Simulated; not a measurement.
# Be10Au2, a composed functional: a self-consistent calculation at fixed positions

Program: an electronic-structure code (development build), plane waves with its own PAW datasets. The cell is strained, with displaced atoms. It was generated, and needn't be a real material.

## Input

Lengths are in Å, energies in eV and positions fractional. Keys for the starting density, mixing and convergence are left out.

```yaml
crystal:
  lattice:
    - [-3.085121, 0.183034, 3.032912]
    - [3.049389, 0.008074, 2.99718]
    - [-0.17496, 6.439689, 0.191108]
  atoms:
    - { symbol: Be, position: [0.004978, 0.24739, 0.619215] }
    - { symbol: Be, position: [0.496817, 0.754971, 0.118075] }
    - { symbol: Be, position: [0.2361, 0.494463, 0.879393] }
    - { symbol: Be, position: [0.742885, 0.981297, 0.372264] }
    - { symbol: Be, position: [0.250535, 0.00665, 0.377634] }
    - { symbol: Be, position: [0.746108, 0.501746, 0.882799] }
    - { symbol: Be, position: [0.982705, 0.755949, 0.631917] }
    - { symbol: Be, position: [0.507715, 0.257387, 0.131266] }
    - { symbol: Au, position: [0.009996, 0.991917, 0.005486] }
    - { symbol: Au, position: [0.47952, 0.505469, 0.490294] }
    - { symbol: Be, position: [0.997055, 0.482085, 0.251021] }
    - { symbol: Be, position: [0.505801, 0.018415, 0.754197] }
kpoints:
  mp_grid: { grid: [4, 4, 3], shift: [0.5, 0.5, 0.0] }
magnetization:
  spin_polarized: false
scf:
  occupations: { method: gaussian, width: 0.0163 }
  lower_state_search: "off"
hamiltonian:
  pseudopotentials: { kind: paw }
  xc: { exchange: r2scan, correlation: pbesol }
basis:
  ecutwfc: 500
```

## Result

- Free energy: -27292.3530 eV per cell, -2274.3627 eV per atom (its zero depends on the PAW datasets)
- Energy extrapolated to zero smearing: -27292.3525 eV per cell
- Valence electrons: 58
- k-points at the start of the run: 24
- Spin: not polarised

Electrons near each atom are the smooth valence density's integral over a sphere (radii in Å: Be 1.31, Au 1.40). The spheres may overlap, only waves up to 11 Å⁻¹ are summed, and the values aren't ionic charges.

| Atom | Electrons |
|---|---|
| Be 1 | 2.28 |
| Be 2 | 2.34 |
| Be 3 | 2.25 |
| Be 4 | 2.27 |
| Be 5 | 2.37 |
| Be 6 | 2.33 |
| Be 7 | 2.26 |
| Be 8 | 2.33 |
| Au 9 | 18.13 |
| Au 10 | 18.12 |
| Be 11 | 1.79 |
| Be 12 | 1.74 |

Long-wave Fourier components of the smooth valence density, as its integral over the cell times exp(-iG·r), in electrons:

| h k l | d, Å | Re | Im |
|---|---|---|---|
| 0 0 1 | 6.423 | 0.15 | -1.69 |
| 1 0 0 | 4.315 | 0.09 | -2.64 |
| 0 1 0 | 4.275 | 0.02 | 1.06 |
| 1 0 1 | 3.727 | 24.4 | 2.37 |
| 0 1 1 | 3.567 | 24.0 | -0.23 |
| 0 1 -1 | 3.551 | 24.0 | 0.75 |
| 1 0 -1 | 3.452 | 23.8 | -0.41 |
| 0 0 2 | 3.212 | 23.5 | 0.71 |
| 1 -1 0 | 3.064 | 22.6 | 0.55 |
| 1 1 0 | 3.011 | 22.2 | 0.91 |
| 1 -1 1 | 2.826 | 0.08 | -4.07 |
| 1 1 1 | 2.792 | 0.08 | -2.22 |
| 1 -1 -1 | 2.708 | -0.20 | -1.99 |
| 1 0 2 | 2.684 | 0.28 | -4.07 |

This state isn't known to be the ground state.
